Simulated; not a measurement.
# Ge2Lu2Au2, PBE: a self-consistent calculation at fixed positions

Program: an electronic-structure code (development build), plane waves with its own PAW datasets. The cell is strained, with displaced atoms. It was generated, and needn't be a real material.

## Input

Lengths are in Å, energies in eV and positions fractional. Keys for the starting density, mixing and convergence are left out.

```yaml
crystal:
  lattice:
    - [4.299713, -0.000478, -0.009418]
    - [-2.15027, 3.732581, 0.006416]
    - [-0.015306, 0.003203, 7.074457]
  atoms:
    - { symbol: Ge, position: [0.339712, 0.683522, 0.28874] }
    - { symbol: Ge, position: [0.644152, 0.313591, 0.790008] }
    - { symbol: Lu, position: [0.996222, 0.999643, 0.001491] }
    - { symbol: Lu, position: [0.988239, 0.997866, 0.500547] }
    - { symbol: Au, position: [0.333237, 0.663995, 0.695883] }
    - { symbol: Au, position: [0.656685, 0.334636, 0.195446] }
kpoints:
  mp_grid: { grid: [5, 5, 3], shift: [0.0, 0.5, 0.5] }
magnetization:
  spin_polarized: false
scf:
  occupations: { method: fermi_dirac }
  lower_state_search: "off"
hamiltonian:
  pseudopotentials: { kind: paw }
  xc: pbe
basis:
  ecutwfc: 420
```

## Result

- Free energy: -64357.6436 eV per cell, -10726.2739 eV per atom (its zero depends on the PAW datasets)
- Energy extrapolated to zero smearing: -64357.6283 eV per cell
- Valence electrons: 116
- k-points at the start of the run: 38
- Spin: not polarised

Electrons near each atom are the smooth valence density's integral over a sphere (radii in Å: Ge 1.40, Lu 1.40, Au 1.40). The spheres may overlap, only waves up to 11 Å⁻¹ are summed, and the values aren't ionic charges.

| Atom | Electrons |
|---|---|
| Ge 1 | 13.23 |
| Ge 2 | 13.23 |
| Lu 3 | 22.97 |
| Lu 4 | 22.96 |
| Au 5 | 18.14 |
| Au 6 | 18.14 |

Long-wave Fourier components of the smooth valence density, as the integral over the cell of the density times exp(-iG·r), in electrons:

| h k l | d, Å | Re | Im |
|---|---|---|---|
| 0 0 1 | 7.074 | 0.14 | -0.14 |
| 0 1 0 | 3.732 | 15.7 | 0.16 |
| 1 -1 0 | 3.726 | 14.4 | 0.76 |
| 1 0 0 | 3.725 | 11.4 | 0.78 |
| 0 0 2 | 3.537 | -1.72 | -7.21 |
| 1 -1 -1 | 3.303 | 4.63 | -12.6 |
| 0 1 1 | 3.302 | -2.31 | -12.2 |
| 1 0 -1 | 3.301 | -4.56 | 10.7 |
| 0 1 -1 | 3.300 | 2.36 | -12.1 |
| 1 0 1 | 3.292 | 3.64 | 10.1 |
| 1 -1 1 | 3.291 | -3.89 | -12.5 |
| 1 -1 -2 | 2.571 | 46.1 | 0.69 |
| 1 0 -2 | 2.569 | 48.0 | 0.93 |
| 0 1 2 | 2.569 | 45.1 | 2.92 |

This state isn't known to be the ground state.
